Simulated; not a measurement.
# Yb4Zn4Sn4, PBE: a self-consistent calculation at fixed positions

Program: an electronic-structure code (development build), plane waves with its own PAW datasets. The cell matches entry 1527807 of the Crystallography Open Database, at 1.023 times its volume per atom.

## Input

Lengths are in Å, energies in eV and positions fractional. Keys for the starting density, mixing and convergence are left out.

```yaml
crystal:
  lattice:
    - [4.68392815, 0.0, 0.0]
    - [-4.68392815, 8.1127973, 0.0]
    - [0.0, 0.0, 7.53216753]
  atoms:
    - { symbol: Yb, position: [0.0, 0.0, 0.25] }
    - { symbol: Yb, position: [0.0, 0.5, 0.25] }
    - { symbol: Yb, position: [0.0, 0.0, 0.75] }
    - { symbol: Yb, position: [0.0, 0.5, 0.75] }
    - { symbol: Zn, position: [0.3333, 0.33335, 0.0619] }
    - { symbol: Zn, position: [0.3333, 0.83335, 0.0619] }
    - { symbol: Zn, position: [0.6666, 0.16665, 0.5619] }
    - { symbol: Zn, position: [0.6666, 0.66665, 0.5619] }
    - { symbol: Sn, position: [0.3333, 0.33335, 0.4778] }
    - { symbol: Sn, position: [0.3333, 0.83335, 0.4778] }
    - { symbol: Sn, position: [0.6666, 0.16665, 0.9778] }
    - { symbol: Sn, position: [0.6666, 0.66665, 0.9778] }
kpoints:
  mp_grid: { grid: [5, 3, 3], shift: [0.5, 0.5, 0.0] }
magnetization:
  spin_polarized: true
scf:
  occupations: { method: methfessel_paxton, width: 0.0438 }
hamiltonian:
  pseudopotentials: { kind: paw }
  xc: pbe
basis:
  ecutwfc: 420
```

## Result

- Free energy: -92559.1467 eV per cell, -7713.2622 eV per atom (its zero depends on the PAW datasets)
- Energy extrapolated to zero smearing: -92559.1470 eV per cell
- Valence electrons: 200
- k-points at the start of the run: 23
- Spin: collinear, with every site's spin moment under 0.01 μB

Electrons near each atom are the smooth valence density's integral over a sphere (radii in Å: Yb 1.40, Zn 1.40, Sn 1.40). The spheres may overlap, only waves up to 11 Å⁻¹ are summed, and the values aren't ionic charges.

| Atom | Electrons |
|---|---|
| Yb 1 | 22.08 |
| Yb 2 | 22.08 |
| Yb 3 | 22.08 |
| Yb 4 | 22.08 |
| Zn 5 | 11.25 |
| Zn 6 | 11.25 |
| Zn 7 | 11.25 |
| Zn 8 | 11.25 |
| Sn 9 | 12.34 |
| Sn 10 | 12.34 |
| Sn 11 | 12.34 |
| Sn 12 | 12.34 |

Long-wave Fourier components of the smooth valence density, as its integral over the cell times exp(-iG·r), in electrons:

| h k l | d, Å | Re | Im |
|---|---|---|---|
| 1 0 0 | 4.056 | 36.3 | -0.01 |
| 1 -2 0 | 4.056 | 36.4 | -0.01 |
| 0 2 0 | 4.056 | 36.4 | 0.00 |
| 0 0 2 | 3.766 | -9.68 | -15.8 |
| 1 0 1 | 3.571 | -16.7 | 2.65 |
| 1 0 -1 | 3.571 | 16.7 | 2.67 |
| 1 -2 1 | 3.571 | 16.7 | -2.65 |
| 1 -2 -1 | 3.571 | -16.7 | -2.66 |
| 0 2 1 | 3.571 | 16.7 | -2.66 |
| 0 2 -1 | 3.571 | -16.7 | -2.66 |
| 1 0 2 | 2.760 | -88.3 | 7.07 |
| 1 0 -2 | 2.760 | -88.3 | -7.08 |
| 1 -2 2 | 2.760 | -88.3 | 7.07 |
| 1 -2 -2 | 2.760 | -88.3 | -7.08 |

This state isn't known to be the ground state.
